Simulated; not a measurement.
# Ag4Be8, a composed functional: a self-consistent calculation at fixed positions

Program: an electronic-structure code (development build), plane waves with its own PAW datasets. The cell is strained, with displaced atoms. It was generated, and needn't be a real material.

## Input

Lengths are in Å, energies in eV and positions fractional. Keys for the starting density, mixing and convergence are left out.

```yaml
crystal:
  lattice:
    - [-3.091894, 6.318924, 3.158347]
    - [3.111788, 0.021453, 3.135336]
    - [3.158708, 3.205602, -0.025467]
  atoms:
    - { symbol: Ag, position: [0.994211, 0.95028, 0.030696] }
    - { symbol: Ag, position: [0.475285, 0.476871, 0.973019] }
    - { symbol: Ag, position: [0.118812, 0.306633, 0.286186] }
    - { symbol: Ag, position: [0.617083, 0.849632, 0.249083] }
    - { symbol: Be, position: [0.309597, 0.9362, 0.640489] }
    - { symbol: Be, position: [0.833628, 0.339903, 0.657933] }
    - { symbol: Be, position: [0.069807, 0.697752, 0.634514] }
    - { symbol: Be, position: [0.561659, 0.196879, 0.649937] }
    - { symbol: Be, position: [0.329836, 0.902846, 0.162709] }
    - { symbol: Be, position: [0.861042, 0.435717, 0.080943] }
    - { symbol: Be, position: [0.269928, 0.370142, 0.765379] }
    - { symbol: Be, position: [0.787697, 0.928146, 0.672019] }
kpoints:
  mp_grid: { grid: [3, 5, 5], shift: [0.0, 0.0, 0.0] }
magnetization:
  spin_polarized: false
scf:
  occupations: { method: fermi_dirac }
hamiltonian:
  pseudopotentials: { kind: paw }
  xc: { exchange: r2scan, correlation: pbe }
basis:
  ecutwfc: 500
```

## Result

- Free energy: -31157.8235 eV per cell, -2596.4853 eV per atom (its zero depends on the PAW datasets)
- Energy extrapolated to zero smearing: -31157.7952 eV per cell
- Valence electrons: 92
- k-points at the start of the run: 38
- Spin: not polarised

Electrons near each atom are the smooth valence density's integral over a sphere (radii in Å: Ag 1.40, Be 1.31). The spheres may overlap, only waves up to 11 Å⁻¹ are summed, and the values aren't ionic charges.

| Atom | Electrons |
|---|---|
| Ag 1 | 18.49 |
| Ag 2 | 18.49 |
| Ag 3 | 18.59 |
| Ag 4 | 18.38 |
| Be 5 | 2.23 |
| Be 6 | 2.35 |
| Be 7 | 2.40 |
| Be 8 | 2.21 |
| Be 9 | 2.31 |
| Be 10 | 2.25 |
| Be 11 | 2.53 |
| Be 12 | 2.28 |

Long-wave Fourier components of the smooth valence density, as its integral over the cell times exp(-iG·r), in electrons:

| h k l | d, Å | Re | Im |
|---|---|---|---|
| 1 0 0 | 7.257 | 0.69 | -2.61 |
| 1 0 1 | 3.851 | -1.93 | -4.16 |
| 0 1 0 | 3.789 | 3.42 | -0.04 |
| 0 1 1 | 3.787 | 0.29 | -3.28 |
| 0 0 1 | 3.683 | 23.7 | -25.1 |
| 1 1 1 | 3.643 | 17.0 | 34.5 |
| 2 0 0 | 3.628 | 28.0 | -20.5 |
| 1 -1 0 | 3.610 | 31.6 | 21.9 |
| 2 0 1 | 3.177 | -1.19 | 5.06 |
| 1 1 0 | 3.154 | 0.05 | -0.31 |
| 1 -1 -1 | 3.130 | 0.44 | 0.72 |
| 1 0 -1 | 2.911 | -2.35 | 4.32 |
| 2 1 1 | 2.900 | 1.73 | -4.83 |
| 2 -1 0 | 2.866 | 0.99 | -7.89 |

This state isn't known to be the ground state.
